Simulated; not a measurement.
# Sr2H2Br2, PBE: a self-consistent calculation at fixed positions

Program: an electronic-structure code (development build), plane waves with its own PAW datasets. The cell is strained, with displaced atoms. It was generated, and needn't be a real material.

## Input

Lengths are in Å, energies in eV and positions fractional. Keys for the starting density, mixing and convergence are left out.

```yaml
crystal:
  lattice:
    - [4.109203, 0.012695, 0.07206]
    - [0.012695, 4.234511, -0.011691]
    - [0.123489, -0.020035, 7.099913]
  atoms:
    - { symbol: Sr, position: [0.013168, 0.481649, 0.153391] }
    - { symbol: Sr, position: [0.504375, 0.00606, 0.822257] }
    - { symbol: H, position: [0.995231, 0.013816, 0.990459] }
    - { symbol: H, position: [0.480452, 0.476396, 0.990016] }
    - { symbol: Br, position: [0.990992, 0.496398, 0.682285] }
    - { symbol: Br, position: [0.502672, 0.998666, 0.316822] }
kpoints:
  mp_grid: { grid: [5, 4, 3], shift: [0.5, 0.0, 0.5] }
magnetization:
  spin_polarized: false
scf:
  occupations: { method: fermi_dirac }
  lower_state_search: "off"
hamiltonian:
  pseudopotentials: { kind: paw }
  xc: pbe
basis:
  ecutwfc: 420
```

## Result

- Free energy: -12694.4974 eV per cell, -2115.7496 eV per atom (its zero depends on the PAW datasets)
- Energy extrapolated to zero smearing: -12694.4974 eV per cell
- Valence electrons: 36
- k-points at the start of the run: 31
- Spin: not polarised

Electrons near each atom are the smooth valence density's integral over a sphere (radii in Å: Sr 1.40, H 0.66, Br 1.40). The spheres may overlap, only waves up to 11 Å⁻¹ are summed, and the values aren't ionic charges.

| Atom | Electrons |
|---|---|
| Sr 1 | 8.08 |
| Sr 2 | 8.07 |
| H 3 | 0.69 |
| H 4 | 0.69 |
| Br 5 | 6.16 |
| Br 6 | 6.14 |

Long-wave Fourier components of the smooth valence density, as the integral over the cell of the density times exp(-iG·r), in electrons:

| h k l | d, Å | Re | Im |
|---|---|---|---|
| 0 0 1 | 7.097 | 5.54 | 0.76 |
| 0 1 0 | 4.234 | 0.05 | -1.28 |
| 1 0 0 | 4.107 | -0.02 | -0.11 |
| 0 1 -1 | 3.646 | -0.49 | -3.24 |
| 0 1 1 | 3.627 | -0.92 | 1.90 |
| 1 0 1 | 3.610 | 0.07 | -3.01 |
| 0 0 2 | 3.548 | -8.49 | -0.62 |
| 1 0 -1 | 3.502 | 1.34 | 2.22 |
| 1 1 0 | 2.957 | -13.1 | 0.12 |
| 1 -1 0 | 2.939 | -12.8 | 0.88 |
| 1 1 1 | 2.751 | -0.88 | 0.06 |
| 1 -1 1 | 2.744 | 0.17 | 0.23 |
| 1 0 2 | 2.733 | 0.81 | -10.8 |
| 0 1 -2 | 2.727 | -0.77 | -10.5 |

This state isn't known to be the ground state.
